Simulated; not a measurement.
# Co3TbSi2, r2SCAN: a self-consistent calculation at fixed positions

Program: an electronic-structure code (development build), plane waves with its own PAW datasets. The cell is a known structure type with other elements put in, then strained and with its atoms displaced. It was generated, and needn't be a real material.

## Input

Lengths are in Å, energies in eV and positions fractional. Keys for the starting density, mixing and convergence are left out.

```yaml
crystal:
  lattice:
    - [5.580823, -0.008809, 0.016253]
    - [-2.79804, 4.776979, -0.010687]
    - [0.009846, -0.001791, 3.348411]
  atoms:
    - { symbol: Co, position: [0.504615, 0.031059, 0.506012] }
    - { symbol: Co, position: [0.457066, 0.47527, 0.498485] }
    - { symbol: Co, position: [0.007903, 0.521936, 0.508356] }
    - { symbol: Tb, position: [0.008369, 0.028334, 0.983145] }
    - { symbol: Si, position: [0.325015, 0.658896, 0.047585] }
    - { symbol: Si, position: [0.669876, 0.31942, 0.961306] }
kpoints:
  mp_grid: { grid: [4, 4, 5], shift: [0.0, 0.0, 0.5] }
magnetization:
  spin_polarized: true
scf:
  occupations: { method: fermi_dirac }
hamiltonian:
  pseudopotentials: { kind: paw }
  xc: r2scan
basis:
  ecutwfc: 500
```

## Result

- Free energy: -26631.7453 eV per cell, -4438.6242 eV per atom (its zero depends on the PAW datasets)
- Energy extrapolated to zero smearing: -26631.6887 eV per cell
- Valence electrons: 78
- k-points at the start of the run: 42
- Spin: collinear
- Total spin moment of the cell: about -5.1 μB

Electrons near each atom are the smooth valence density's integral over a sphere (radii in Å: Co 1.39, Tb 1.40, Si 1.40). The spheres may overlap, only waves up to 11 Å⁻¹ are summed, and the values aren't ionic charges. The spin moments are the program's own, from other spheres that don't overlap.

| Atom | Electrons | Spin moment, μB |
|---|---|---|
| Co 1 | 17.16 | 0.03 |
| Co 2 | 16.99 | 1.04 |
| Co 3 | 17.10 | 0.30 |
| Tb 4 | 16.65 | -6.08 |
| Si 5 | 3.94 | -0.01 |
| Si 6 | 4.04 | -0.01 |

Long-wave Fourier components of the smooth valence density, as its integral over the cell times exp(-iG·r), in electrons:

| h k l | d, Å | Re | Im |
|---|---|---|---|
| 1 -1 0 | 4.824 | -2.59 | -0.06 |
| 1 0 0 | 4.811 | -1.69 | -5.18 |
| 0 1 0 | 4.773 | -2.47 | -6.05 |
| 0 0 1 | 3.348 | -24.9 | 2.32 |
| 2 -1 0 | 2.790 | 1.02 | -2.68 |
| 1 -2 0 | 2.768 | 0.17 | 1.82 |
| 1 1 0 | 2.760 | -0.77 | 7.68 |
| 1 -1 1 | 2.758 | 22.1 | 2.95 |
| 1 0 1 | 2.754 | 21.1 | 4.34 |
| 1 -1 -1 | 2.744 | 21.1 | 3.12 |
| 1 0 -1 | 2.743 | 21.9 | 1.48 |
| 0 1 -1 | 2.742 | 21.1 | -0.49 |
| 0 1 1 | 2.740 | 22.3 | 1.74 |
| 2 -2 0 | 2.412 | 40.8 | 10.5 |

This state isn't known to be the ground state. An open f shell has many self-consistent states, and a run often ends in a higher one.
